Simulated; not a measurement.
# Rb3F6Tl, PBE: a self-consistent calculation at fixed positions

Program: an electronic-structure code (development build), plane waves with its own PAW datasets. The cell is strained, with displaced atoms. It was generated, and needn't be a real material.

## Input

Lengths are in Å, energies in eV and positions fractional. Keys for the starting density, mixing and convergence are left out.

```yaml
crystal:
  lattice:
    - [0.063884, 6.346917, 0.023485]
    - [6.464526, 0.063884, 0.008467]
    - [3.258091, 3.188443, -4.754006]
  atoms:
    - { symbol: Rb, position: [0.51334, 0.502203, 0.97841] }
    - { symbol: F, position: [0.189273, 0.188008, 0.569219] }
    - { symbol: F, position: [0.789738, 0.815377, 0.462154] }
    - { symbol: Rb, position: [0.730065, 0.251631, 0.519949] }
    - { symbol: Rb, position: [0.238455, 0.770707, 0.468565] }
    - { symbol: F, position: [0.983651, 0.260098, 0.998555] }
    - { symbol: F, position: [0.318573, 0.991055, 0.971157] }
    - { symbol: F, position: [0.986982, 0.707382, 0.021168] }
    - { symbol: F, position: [0.710583, 0.941145, 0.004436] }
    - { symbol: Tl, position: [0.001685, 0.006543, 0.995083] }
kpoints:
  mp_grid: { grid: [4, 4, 4], shift: [0.5, 0.0, 0.0] }
magnetization:
  spin_polarized: false
scf:
  occupations: { method: fermi_dirac }
  lower_state_search: "off"
hamiltonian:
  pseudopotentials: { kind: paw }
  xc: pbe
basis:
  ecutwfc: 420
```

## Result

- Free energy: -26096.4169 eV per cell, -2609.6417 eV per atom (its zero depends on the PAW datasets)
- Energy extrapolated to zero smearing: -26096.4169 eV per cell
- Valence electrons: 82
- k-points at the start of the run: 32
- Spin: not polarised

Electrons near each atom are the smooth valence density's integral over a sphere (radii in Å: Rb 1.40, F 0.96, Tl 1.40). The spheres may overlap, only waves up to 11 Å⁻¹ are summed, and the values aren't ionic charges.

| Atom | Electrons |
|---|---|
| Rb 1 | 7.47 |
| F 2 | 6.74 |
| F 3 | 6.71 |
| Rb 4 | 7.50 |
| Rb 5 | 7.48 |
| F 6 | 7.00 |
| F 7 | 6.81 |
| F 8 | 6.82 |
| F 9 | 6.84 |
| Tl 10 | 13.31 |

Long-wave Fourier components of the smooth valence density, as its integral over the cell times exp(-iG·r), in electrons:

| h k l | d, Å | Re | Im |
|---|---|---|---|
| 0 1 0 | 5.357 | 20.2 | 2.21 |
| 0 1 1 | 5.345 | 15.5 | 2.97 |
| 1 0 0 | 5.301 | 16.0 | 2.35 |
| 1 0 1 | 5.266 | 12.0 | 0.02 |
| 0 0 1 | 4.770 | 17.0 | 2.07 |
| 1 1 1 | 4.574 | 9.35 | -2.38 |
| 1 -1 0 | 4.484 | 11.7 | -0.51 |
| 1 1 0 | 3.313 | 5.40 | -2.05 |
| 1 1 2 | 3.290 | 6.26 | 2.52 |
| 1 -1 -1 | 3.272 | 5.71 | -0.52 |
| 1 -1 1 | 3.261 | 6.57 | 3.20 |
| 0 2 1 | 3.232 | 30.4 | 1.76 |
| 2 0 1 | 3.173 | 33.2 | 4.73 |
| 0 1 -1 | 2.856 | 1.58 | 0.64 |

This state isn't known to be the ground state.
